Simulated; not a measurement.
# Al2LiPd, a composed functional: a self-consistent calculation at fixed positions

Program: an electronic-structure code (development build), plane waves with its own PAW datasets. The cell is strained, with displaced atoms. It was generated, and needn't be a real material.

## Input

Lengths are in Å, energies in eV and positions fractional. Keys for the starting density, mixing and convergence are left out.

```yaml
crystal:
  lattice:
    - [0.073977, 3.01326, 2.987382]
    - [3.028014, -0.009518, 3.070877]
    - [3.028413, 3.097154, -0.009917]
  atoms:
    - { symbol: Al, position: [0.255281, 0.227841, 0.26099] }
    - { symbol: Al, position: [0.761533, 0.793256, 0.692146] }
    - { symbol: Li, position: [0.016842, 0.050273, 0.940429] }
    - { symbol: Pd, position: [0.541702, 0.498646, 0.465589] }
kpoints:
  mp_grid: { grid: [5, 5, 5], shift: [0.0, 0.5, 0.0] }
magnetization:
  spin_polarized: false
scf:
  occupations: { method: fermi_dirac }
  lower_state_search: "off"
hamiltonian:
  pseudopotentials: { kind: paw }
  xc:
    exchange: { pbe: { weight: 1.0, kappa: 1.128, mu: 0.1927 } }
    correlation: { pbe: { weight: 1.0, beta: 0.0481 } }
basis:
  ecutwfc: 420
```

## Result

- Free energy: -8244.0120 eV per cell, -2061.0030 eV per atom (its zero depends on the PAW datasets)
- Energy extrapolated to zero smearing: -8243.9995 eV per cell
- Valence electrons: 27
- k-points at the start of the run: 63
- Spin: not polarised

Electrons near each atom are the smooth valence density's integral over a sphere (radii in Å: Al 1.40, Li 1.40, Pd 1.40). The spheres may overlap, only waves up to 11 Å⁻¹ are summed, and the values aren't ionic charges.

| Atom | Electrons |
|---|---|
| Al 1 | 2.28 |
| Al 2 | 2.25 |
| Li 3 | 3.19 |
| Pd 4 | 17.60 |

Long-wave Fourier components of the smooth valence density, as its integral over the cell times exp(-iG·r), in electrons:

| h k l | d, Å | Re | Im |
|---|---|---|---|
| 0 1 0 | 3.531 | -10.7 | -0.80 |
| 0 0 1 | 3.531 | -11.3 | -2.10 |
| 1 1 1 | 3.518 | -11.0 | 0.39 |
| 1 0 0 | 3.404 | -10.3 | 3.11 |
| 1 0 1 | 3.058 | 12.6 | -0.14 |
| 1 1 0 | 3.032 | 12.1 | -3.63 |
| 0 1 1 | 2.990 | 12.2 | 2.64 |
| 0 1 -1 | 2.188 | 9.17 | -2.65 |
| 1 1 2 | 2.165 | 9.38 | 1.93 |
| 1 2 1 | 2.156 | 9.37 | -0.77 |
| 2 1 1 | 2.120 | 8.88 | -2.56 |
| 1 -1 0 | 2.111 | 8.84 | -1.79 |
| 1 0 -1 | 2.103 | 8.13 | -4.27 |
| 1 0 2 | 1.863 | -5.36 | -0.25 |

This state isn't known to be the ground state.
